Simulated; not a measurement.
# PdSc, r2SCAN: a self-consistent calculation at fixed positions

Program: an electronic-structure code (development build), plane waves with its own PAW datasets. The cell is a known structure type with other elements put in, at an estimated volume. It was generated, and needn't be a real material.

## Input

Lengths are in Å, energies in eV and positions fractional. Keys for the starting density, mixing and convergence are left out.

```yaml
crystal:
  lattice:
    - [3.344636, 0.0, 0.0]
    - [0.0, 3.344636, 0.0]
    - [0.0, 0.0, 3.344636]
  atoms:
    - { symbol: Pd, position: [0.0, 0.0, 0.0] }
    - { symbol: Sc, position: [0.5, 0.5, 0.5] }
kpoints:
  mp_grid: { grid: [5, 5, 5], shift: [0.0, 0.0, 0.0] }
magnetization:
  spin_polarized: false
scf:
  occupations: { method: fermi_dirac, width: 0.0582 }
  lower_state_search: "off"
hamiltonian:
  pseudopotentials: { kind: paw }
  xc: r2scan
basis:
  ecutwfc: 500
```

## Result

- Free energy: -9128.0399 eV per cell, -4564.0200 eV per atom (its zero depends on the PAW datasets)
- Energy extrapolated to zero smearing: -9128.0272 eV per cell
- Valence electrons: 29
- k-points at the start of the run: 10
- Spin: not polarised

Electrons near each atom are the smooth valence density's integral over a sphere (radii in Å: Pd 1.40, Sc 1.40). The spheres may overlap, only waves up to 11 Å⁻¹ are summed, and the values aren't ionic charges.

| Atom | Electrons |
|---|---|
| Pd 1 | 17.34 |
| Sc 2 | 9.46 |

Long-wave Fourier components of the smooth valence density, as its integral over the cell times exp(-iG·r), in electrons:

| h k l | d, Å | Re | Im |
|---|---|---|---|
| 0 0 1 | 3.345 | 5.84 | 0.00 |
| 0 1 0 | 3.345 | 5.84 | 0.00 |
| 1 0 0 | 3.345 | 5.84 | 0.00 |
| 0 1 1 | 2.365 | 14.2 | 0.00 |
| 0 1 -1 | 2.365 | 14.2 | 0.00 |
| 1 0 1 | 2.365 | 14.2 | 0.00 |
| 1 0 -1 | 2.365 | 14.2 | 0.00 |
| 1 1 0 | 2.365 | 14.2 | 0.00 |
| 1 -1 0 | 2.365 | 14.2 | 0.00 |
| 1 1 1 | 1.931 | 3.03 | 0.00 |
| 1 1 -1 | 1.931 | 3.03 | 0.00 |
| 1 -1 1 | 1.931 | 3.03 | 0.00 |
| 1 -1 -1 | 1.931 | 3.03 | 0.00 |
| 0 0 2 | 1.672 | 8.40 | 0.00 |

This state isn't known to be the ground state.
